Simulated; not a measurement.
# MoF3, r2SCAN +U: a self-consistent calculation at fixed positions

Program: an electronic-structure code (development build), plane waves with its own PAW datasets. The cell is a known structure type with other elements put in, at an estimated volume. It was generated, and needn't be a real material.

## Input

Lengths are in Å, energies in eV and positions fractional. Keys for the starting density, mixing and convergence are left out.

```yaml
crystal:
  lattice:
    - [4.07039361, 0.0, 0.0]
    - [0.0, 4.07039361, 0.0]
    - [0.0, 0.0, 4.07039361]
  atoms:
    - { symbol: Mo, position: [0.0, 0.0, 0.0], spin: 3.0 }
    - { symbol: F, position: [0.5, 0.0, 0.0] }
    - { symbol: F, position: [0.0, 0.5, 0.0] }
    - { symbol: F, position: [0.0, 0.0, 0.5] }
kpoints:
  mp_grid: { grid: [5, 5, 5], shift: [0.0, 0.0, 0.0] }
magnetization:
  spin_polarized: true
scf:
  occupations: { method: fermi_dirac }
hamiltonian:
  pseudopotentials: { kind: paw }
  xc: r2scan
  hubbard:
    projectors: all-electron-ortho-atomic
    sites: [{ species: Mo, l: d, u_eff: 2.7 }]
basis:
  ecutwfc: 500
```

## Result

- Free energy: -7396.9597 eV per cell, -1849.2399 eV per atom (its zero depends on the PAW datasets)
- Energy extrapolated to zero smearing: -7396.9597 eV per cell
- Valence electrons: 35
- k-points at the start of the run: 10
- Spin: collinear
- Total spin moment of the cell: about 3.0 μB

Electrons near each atom are the smooth valence density's integral over a sphere (radii in Å: Mo 1.40, F 0.96). The spheres may overlap, only waves up to 11 Å⁻¹ are summed, and the values aren't ionic charges. The spin moments are the program's own, from other spheres that don't overlap.

| Atom | Electrons | Spin moment, μB |
|---|---|---|
| Mo 1 | 12.67 | 1.73 |
| F 2 | 6.81 | 0.07 |
| F 3 | 6.81 | 0.07 |
| F 4 | 6.81 | 0.07 |

Eigenvalues of the Hubbard occupation matrices (spin up; spin down):

- Mo 1 4d: 0.21 0.21 0.98 0.98 0.98; 0.09 0.09 0.09 0.20 0.20

Long-wave Fourier components of the smooth valence density, as the integral over the cell of the density times exp(-iG·r), in electrons:

| h k l | d, Å | Re | Im |
|---|---|---|---|
| 0 0 1 | 4.070 | 15.7 | 0.00 |
| 0 1 0 | 4.070 | 15.7 | 0.00 |
| 1 0 0 | 4.070 | 15.7 | 0.00 |
| 0 1 1 | 2.878 | 1.89 | 0.00 |
| 0 1 -1 | 2.878 | 1.89 | 0.00 |
| 1 0 1 | 2.878 | 1.89 | 0.00 |
| 1 0 -1 | 2.878 | 1.89 | 0.00 |
| 1 1 0 | 2.878 | 1.89 | 0.00 |
| 1 -1 0 | 2.878 | 1.89 | 0.00 |
| 1 1 1 | 2.350 | -8.25 | 0.00 |
| 1 1 -1 | 2.350 | -8.25 | 0.00 |
| 1 -1 1 | 2.350 | -8.25 | 0.00 |
| 1 -1 -1 | 2.350 | -8.25 | 0.00 |
| 0 0 2 | 2.035 | 16.9 | 0.00 |

This state isn't known to be the ground state.
